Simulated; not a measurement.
# PLiS4Zn, r2SCAN: a self-consistent calculation at fixed positions

Program: an electronic-structure code (development build), plane waves with its own PAW datasets. The cell is a known structure type with other elements put in, at an estimated volume, with no exact symmetry. It was generated, and needn't be a real material.

## Input

Lengths are in Å, energies in eV and positions fractional. Keys for the starting density, mixing and convergence are left out.

```yaml
crystal:
  lattice:
    - [-0.0072304, 5.68487483, 0.00887983]
    - [5.69549506, -0.0072304, -0.00264596]
    - [2.84618704, 2.83192533, -4.41760644]
  atoms:
    - { symbol: P, position: [0.733831, 0.253556, 0.469464] }
    - { symbol: Li, position: [0.527374, 0.510749, 0.971528] }
    - { symbol: S, position: [0.4161, 0.9506, 0.725972] }
    - { symbol: S, position: [0.103878, 0.146176, 0.232897] }
    - { symbol: S, position: [0.865961, 0.332741, 0.755591] }
    - { symbol: S, position: [0.649868, 0.575761, 0.255604] }
    - { symbol: Zn, position: [0.009213, 0.009054, 0.993943] }
kpoints:
  mp_grid: { grid: [4, 4, 4], shift: [0.0, 0.5, 0.0] }
magnetization:
  spin_polarized: false
scf:
  occupations: { method: methfessel_paxton, width: 0.0385 }
  lower_state_search: "off"
hamiltonian:
  pseudopotentials: { kind: paw }
  xc: r2scan
basis:
  ecutwfc: 500
```

## Result

- Free energy: -7917.1945 eV per cell, -1131.0278 eV per atom (its zero depends on the PAW datasets)
- Energy extrapolated to zero smearing: -7917.1945 eV per cell
- Valence electrons: 44
- k-points at the start of the run: 32
- Spin: not polarised

Electrons near each atom are the smooth valence density's integral over a sphere (radii in Å: P 1.39, Li 1.40, S 1.32, Zn 1.40). The spheres may overlap, only waves up to 11 Å⁻¹ are summed, and the values aren't ionic charges.

| Atom | Electrons |
|---|---|
| P 1 | 5.69 |
| Li 2 | 2.99 |
| S 3 | 5.78 |
| S 4 | 5.44 |
| S 5 | 5.39 |
| S 6 | 5.68 |
| Zn 7 | 11.75 |

Long-wave Fourier components of the smooth valence density, as the integral over the cell of the density times exp(-iG·r), in electrons:

| h k l | d, Å | Re | Im |
|---|---|---|---|
| 0 1 1 | 4.790 | 8.06 | 4.93 |
| 1 0 0 | 4.788 | 7.59 | 4.86 |
| 0 1 0 | 4.786 | 8.45 | -7.55 |
| 1 0 1 | 4.775 | 9.59 | -4.77 |
| 0 0 1 | 4.421 | 8.93 | 0.27 |
| 1 -1 0 | 4.029 | 8.68 | -1.32 |
| 1 1 1 | 4.018 | 8.43 | -3.48 |
| 1 -1 -1 | 2.982 | 12.8 | 9.25 |
| 1 1 0 | 2.976 | 11.1 | -10.7 |
| 1 -1 1 | 2.973 | 11.7 | -8.65 |
| 1 1 2 | 2.971 | 11.3 | 10.6 |
| 0 2 1 | 2.848 | 3.32 | -0.73 |
| 2 0 1 | 2.842 | 2.16 | 0.30 |
| 1 0 -1 | 2.620 | 6.60 | -0.28 |

This state isn't known to be the ground state.
